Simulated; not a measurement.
# CdMnO3, a composed functional: a self-consistent calculation at fixed positions

Program: an electronic-structure code (development build), plane waves with its own PAW datasets. The cell is a known structure type with other elements put in, at an estimated volume. It was generated, and needn't be a real material.

## Input

Lengths are in Å, energies in eV and positions fractional. Keys for the starting density, mixing and convergence are left out.

```yaml
crystal:
  lattice:
    - [3.77972094, 0.0, 0.0]
    - [0.0, 3.77972094, 0.0]
    - [0.0, 0.0, 3.98514807]
  atoms:
    - { symbol: Cd, position: [0.0, 0.0, 0.0], spin: 0.0 }
    - { symbol: Mn, position: [0.5, 0.5, 0.5347], spin: 4.5 }
    - { symbol: O, position: [0.5, 0.5, 0.102], spin: 0.0 }
    - { symbol: O, position: [0.5, 0.0, 0.605], spin: 0.0 }
    - { symbol: O, position: [0.0, 0.5, 0.605], spin: 0.0 }
kpoints:
  mp_grid: { grid: [3, 3, 3], shift: [0, 0, 0] }
magnetization:
  spin_polarized: true
scf:
  occupations: { method: cold, width: 0.0271 }
hamiltonian:
  pseudopotentials: { kind: paw }
  xc:
    exchange: pbe
    correlation: pbe
    exx: [{ coeff: 0.279, omega: 0.835 }, { coeff: 0.124 }]
basis:
  ecutwfc: 420
```

## Result

The hybrid ran on the mesh above. Its free energy and density were then corrected to a 5×5×5 mesh, by adding the change that a PBE run showed between the two meshes.

- Free energy: -13856.0098 eV per cell, -2771.2020 eV per atom (its zero depends on the PAW datasets)
- Valence electrons: 53
- k-points at the start of the run: 6
- Spin: collinear
- Total spin moment of the cell: about 3.0 μB

Electrons near each atom are the smooth valence density's integral over a sphere (radii in Å: Cd 1.40, Mn 1.40, O 0.95). The spheres may overlap, only waves up to 11 Å⁻¹ are summed, and the values aren't ionic charges. The spin moments are the program's own, from other spheres that don't overlap.

| Atom | Electrons | Spin moment, μB |
|---|---|---|
| Cd 1 | 18.37 | 0.01 |
| Mn 2 | 15.76 | 2.43 |
| O 3 | 5.71 | 0.06 |
| O 4 | 5.72 | -0.01 |
| O 5 | 5.72 | -0.01 |

Long-wave Fourier components of the smooth valence density, as the integral over the cell of the density times exp(-iG·r), in electrons:

| h k l | d, Å | Re | Im |
|---|---|---|---|
| 0 0 1 | 3.985 | 0.15 | 5.78 |
| 0 1 0 | 3.780 | -1.21 | 0.00 |
| 1 0 0 | 3.780 | -1.21 | 0.00 |
| 0 1 1 | 2.742 | 18.6 | 0.55 |
| 0 1 -1 | 2.742 | 18.6 | -0.55 |
| 1 0 1 | 2.742 | 18.6 | 0.55 |
| 1 0 -1 | 2.742 | 18.6 | -0.55 |
| 1 1 0 | 2.673 | 17.6 | 0.00 |
| 1 -1 0 | 2.673 | 17.6 | 0.00 |
| 1 1 1 | 2.220 | 10.7 | -4.57 |
| 1 1 -1 | 2.220 | 10.7 | 4.57 |
| 1 -1 1 | 2.220 | 10.7 | -4.57 |
| 1 -1 -1 | 2.220 | 10.7 | 4.57 |
| 0 0 2 | 1.993 | 18.4 | -11.9 |

This state isn't known to be the ground state. The atoms' spin moments are those before the correction to the finer mesh.
